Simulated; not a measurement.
# IrF6O2, PBE +U: a self-consistent calculation at fixed positions

Program: an electronic-structure code (development build), plane waves with its own PAW datasets. The cell is a known structure type with other elements put in, at an estimated volume. It was generated, and needn't be a real material.

## Input

Lengths are in Å, energies in eV and positions fractional. Keys for the starting density, mixing and convergence are left out.

```yaml
crystal:
  lattice:
    - [4.936278, 0.0, 0.0]
    - [1.053795, 4.876481, 0.0]
    - [0.029989, 0.995728, 4.895033]
  atoms:
    - { symbol: Ir, position: [0.0, 0.0, 0.0] }
    - { symbol: F, position: [0.08929, 0.23128, 0.68493] }
    - { symbol: F, position: [0.91071, 0.76872, 0.31507] }
    - { symbol: O, position: [0.5379, 0.57518, 0.55197] }
    - { symbol: O, position: [0.4621, 0.42482, 0.44803] }
    - { symbol: F, position: [0.22848, 0.6859, 0.90448] }
    - { symbol: F, position: [0.77152, 0.3141, 0.09552] }
    - { symbol: F, position: [0.29551, 0.05159, 0.19543] }
    - { symbol: F, position: [0.70449, 0.94841, 0.80457] }
kpoints:
  mp_grid: { grid: [4, 4, 4], shift: [0.5, 0.0, 0.5] }
magnetization:
  spin_polarized: true
  magnetic_field: 142.09
scf:
  occupations: { method: gaussian, width: 0.0194 }
hamiltonian:
  pseudopotentials: { kind: paw }
  xc: pbe
  hubbard:
    projectors: all-electron-ortho-atomic
    sites: [{ species: Ir, l: d, u_eff: 3.39 }]
basis:
  ecutwfc: 420
```

## Result

- Free energy: -17905.8107 eV per cell, -1989.5345 eV per atom (its zero depends on the PAW datasets)
- Energy extrapolated to zero smearing: -17905.8104 eV per cell
- Valence electrons: 71
- k-points at the start of the run: 32
- Spin: collinear
- Total spin moment of the cell: about 1.0 μB

Electrons near each atom are the smooth valence density's integral over a sphere (radii in Å: Ir 1.40, F 0.96, O 0.95). The spheres may overlap, only waves up to 11 Å⁻¹ are summed, and the values aren't ionic charges. The spin moments are the program's own, from other spheres that don't overlap.

| Atom | Electrons | Spin moment, μB |
|---|---|---|
| Ir 1 | 17.10 | 0.99 |
| F 2 | 6.70 | 0.13 |
| F 3 | 6.70 | 0.13 |
| O 4 | 6.15 | -0.37 |
| O 5 | 6.15 | -0.37 |
| F 6 | 6.70 | 0.14 |
| F 7 | 6.70 | 0.14 |
| F 8 | 6.71 | 0.17 |
| F 9 | 6.71 | 0.17 |

Eigenvalues of the Hubbard occupation matrices (spin up; spin down):

- Ir 1 5d: 0.46 0.46 0.99 0.99 0.99; 0.42 0.42 0.43 0.45 0.75

Long-wave Fourier components of the smooth valence density, as its integral over the cell times exp(-iG·r), in electrons:

| h k l | d, Å | Re | Im |
|---|---|---|---|
| 0 0 1 | 4.895 | 13.2 | 0.00 |
| 1 0 0 | 4.822 | 12.1 | 0.00 |
| 0 1 0 | 4.779 | 12.5 | 0.00 |
| 1 1 0 | 3.829 | 16.9 | 0.00 |
| 0 1 1 | 3.821 | 18.5 | 0.00 |
| 1 0 -1 | 3.500 | 14.4 | 0.00 |
| 1 0 1 | 3.373 | 16.0 | 0.00 |
| 1 1 1 | 3.227 | 11.1 | 0.00 |
| 0 1 -1 | 3.122 | 16.7 | 0.00 |
| 1 -1 0 | 3.080 | 14.7 | 0.00 |
| 1 1 -1 | 2.841 | 11.2 | 0.00 |
| 1 -1 -1 | 2.807 | 10.3 | 0.00 |
| 0 0 2 | 2.447 | 2.90 | 0.00 |
| 1 -1 1 | 2.445 | -26.3 | 0.00 |

This state isn't known to be the ground state.
